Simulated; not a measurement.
# Ba4Cd4As6, PBE: a self-consistent calculation at fixed positions

Program: an electronic-structure code (development build), plane waves with its own PAW datasets. The cell matches entry 7024287 of the Crystallography Open Database, at 1.022 times its volume per atom.

## Input

Lengths are in Å, energies in eV and positions fractional. Keys for the starting density, mixing and convergence are left out.

```yaml
crystal:
  lattice:
    - [0.0, 4.580979, 0.0]
    - [8.65769, -2.29049, 0.0]
    - [-1.007187, 2.29049, -10.286783]
  atoms:
    - { symbol: Ba, position: [0.26893, 0.86953, 0.33167] }
    - { symbol: Ba, position: [0.73107, 0.13047, 0.66833] }
    - { symbol: Ba, position: [0.39225, 0.73694, 0.95244] }
    - { symbol: Ba, position: [0.60775, 0.26306, 0.04756] }
    - { symbol: Cd, position: [0.04089, 0.76657, 0.68479] }
    - { symbol: Cd, position: [0.95911, 0.23343, 0.31521] }
    - { symbol: Cd, position: [0.41066, 0.47289, 0.65157] }
    - { symbol: Cd, position: [0.58934, 0.52711, 0.34843] }
    - { symbol: As, position: [0.0722, 0.02698, 0.88258] }
    - { symbol: As, position: [0.9278, 0.97302, 0.11742] }
    - { symbol: As, position: [0.15243, 0.50454, 0.19968] }
    - { symbol: As, position: [0.84757, 0.49546, 0.80032] }
    - { symbol: As, position: [0.38406, 0.22939, 0.46127] }
    - { symbol: As, position: [0.61594, 0.77061, 0.53873] }
kpoints:
  mp_grid: { grid: [4, 2, 2], shift: [0.5, 0.0, 0.5] }
magnetization:
  spin_polarized: false
scf:
  occupations: { method: fermi_dirac }
  lower_state_search: "off"
hamiltonian:
  pseudopotentials: { kind: paw }
  xc: pbe
basis:
  ecutwfc: 420
```

## Result

- Free energy: -85963.9725 eV per cell, -6140.2837 eV per atom (its zero depends on the PAW datasets)
- Energy extrapolated to zero smearing: -85963.9677 eV per cell
- Valence electrons: 210
- k-points at the start of the run: 8
- Spin: not polarised

Electrons near each atom are the smooth valence density's integral over a sphere (radii in Å: Ba 1.40, Cd 1.40, As 1.40). The spheres may overlap, only waves up to 11 Å⁻¹ are summed, and the values aren't ionic charges.

| Atom | Electrons |
|---|---|
| Ba 1 | 7.38 |
| Ba 2 | 7.38 |
| Ba 3 | 7.36 |
| Ba 4 | 7.36 |
| Cd 5 | 18.75 |
| Cd 6 | 18.75 |
| Cd 7 | 18.72 |
| Cd 8 | 18.72 |
| As 9 | 14.03 |
| As 10 | 14.03 |
| As 11 | 14.05 |
| As 12 | 14.05 |
| As 13 | 14.07 |
| As 14 | 14.07 |

Long-wave Fourier components of the smooth valence density, as its integral over the cell times exp(-iG·r), in electrons:

| h k l | d, Å | Re | Im |
|---|---|---|---|
| 0 0 1 | 10.287 | -26.9 | 0.00 |
| 0 1 0 | 8.617 | -19.8 | 0.00 |
| 0 1 -1 | 6.947 | 46.8 | 0.00 |
| 0 1 1 | 6.310 | -4.53 | 0.00 |
| 0 0 2 | 5.143 | -26.2 | 0.00 |
| 0 1 -2 | 4.619 | 7.98 | 0.00 |
| 1 0 0 | 4.351 | 11.6 | 0.00 |
| 1 -1 1 | 4.351 | 11.6 | 0.00 |
| 0 2 0 | 4.308 | 10.9 | 0.00 |
| 1 0 1 | 4.306 | 32.1 | 0.00 |
| 1 -1 0 | 4.306 | 32.1 | 0.00 |
| 0 1 2 | 4.238 | 49.0 | 0.00 |
| 0 2 -1 | 4.119 | 34.3 | 0.00 |
| 0 2 1 | 3.843 | 28.7 | 0.00 |

This state isn't known to be the ground state.
